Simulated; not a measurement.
# Cs2Sm2Mn2Se6, RPBE: a self-consistent calculation at fixed positions

Program: an electronic-structure code (development build), plane waves with its own PAW datasets. The cell is a slab in vacuum. It was generated, and needn't be a real material.

## Input

Lengths are in Å, energies in eV and positions fractional. Keys for the starting density, mixing and convergence are left out.

```yaml
crystal:
  lattice:
    - [11.053981, 0.0, 0.0]
    - [-0.081099, 4.190246, 0.0]
    - [0.0, 0.0, 24.55327472]
  atoms:
    - { symbol: Cs, position: [0.753605, 0.95424, 0.47770762] }
    - { symbol: Cs, position: [0.255605, 0.45528, 0.46610958] }
    - { symbol: Sm, position: [0.004674, 0.44393, 0.62983316] }
    - { symbol: Sm, position: [0.504074, 0.442443, 0.62748891] }
    - { symbol: Mn, position: [0.759647, 0.942865, 0.653814] }
    - { symbol: Mn, position: [0.249687, 0.93403, 0.60397289] }
    - { symbol: Se, position: [0.942233, 0.465327, 0.38921595] }
    - { symbol: Se, position: [0.445886, 0.94199, 0.55242202] }
    - { symbol: Se, position: [0.058072, 0.929162, 0.55290388] }
    - { symbol: Se, position: [0.557722, 0.440536, 0.38877514] }
    - { symbol: Se, position: [0.758049, 0.44217, 0.59488566] }
    - { symbol: Se, position: [0.250753, 0.959921, 0.346186] }
kpoints:
  mp_grid: { grid: [2, 4, 1], shift: [0.0, 0.5, 0.0] }
magnetization:
  spin_polarized: false
scf:
  occupations: { method: fermi_dirac }
  lower_state_search: "off"
hamiltonian:
  pseudopotentials: { kind: paw }
  xc: rpbe
efield:
  axis: 3
  dipole_correction: true
  amplitude: 0.224
basis:
  ecutwfc: 420
```

## Result

- Free energy: -68517.0149 eV per cell, -5709.7512 eV per atom (its zero depends on the PAW datasets)
- Energy extrapolated to zero smearing: -68515.7168 eV per cell
- Valence electrons: 176
- k-points at the start of the run: 4
- Spin: not polarised

Electrons near each atom are the smooth valence density's integral over a sphere (radii in Å: Cs 1.40, Sm 1.40, Mn 1.40, Se 1.40). The spheres may overlap, only waves up to 11 Å⁻¹ are summed, and the values aren't ionic charges.

| Atom | Electrons |
|---|---|
| Cs 1 | 6.72 |
| Cs 2 | 6.72 |
| Sm 3 | 13.66 |
| Sm 4 | 13.66 |
| Mn 5 | 14.07 |
| Mn 6 | 14.10 |
| Se 7 | 14.59 |
| Se 8 | 15.06 |
| Se 9 | 15.06 |
| Se 10 | 14.59 |
| Se 11 | 15.09 |
| Se 12 | 14.53 |

Long-wave Fourier components of the smooth valence density, as its integral over the cell times exp(-iG·r), in electrons:

| h k l | d, Å | Re | Im |
|---|---|---|---|
| 0 0 1 | 24.553 | -136 | 26.6 |
| 0 0 2 | 12.277 | 43.0 | -40.8 |
| 1 0 0 | 11.052 | 1.39 | 0.21 |
| 1 0 1 | 10.078 | -15.2 | 2.37 |
| 1 0 -1 | 10.078 | 13.7 | -0.55 |
| 1 0 2 | 8.214 | 11.1 | -5.45 |
| 1 0 -2 | 8.214 | -12.2 | -2.12 |
| 0 0 3 | 8.184 | 44.3 | 38.3 |
| 1 0 3 | 6.577 | 9.30 | 7.53 |
| 1 0 -3 | 6.577 | -6.39 | 6.52 |
| 0 0 4 | 6.138 | -79.9 | -24.7 |
| 2 0 0 | 5.526 | 1.12 | 1.91 |
| 2 0 1 | 5.391 | -5.06 | -2.78 |
| 2 0 -1 | 5.391 | -3.75 | 0.02 |

This state isn't known to be the ground state.
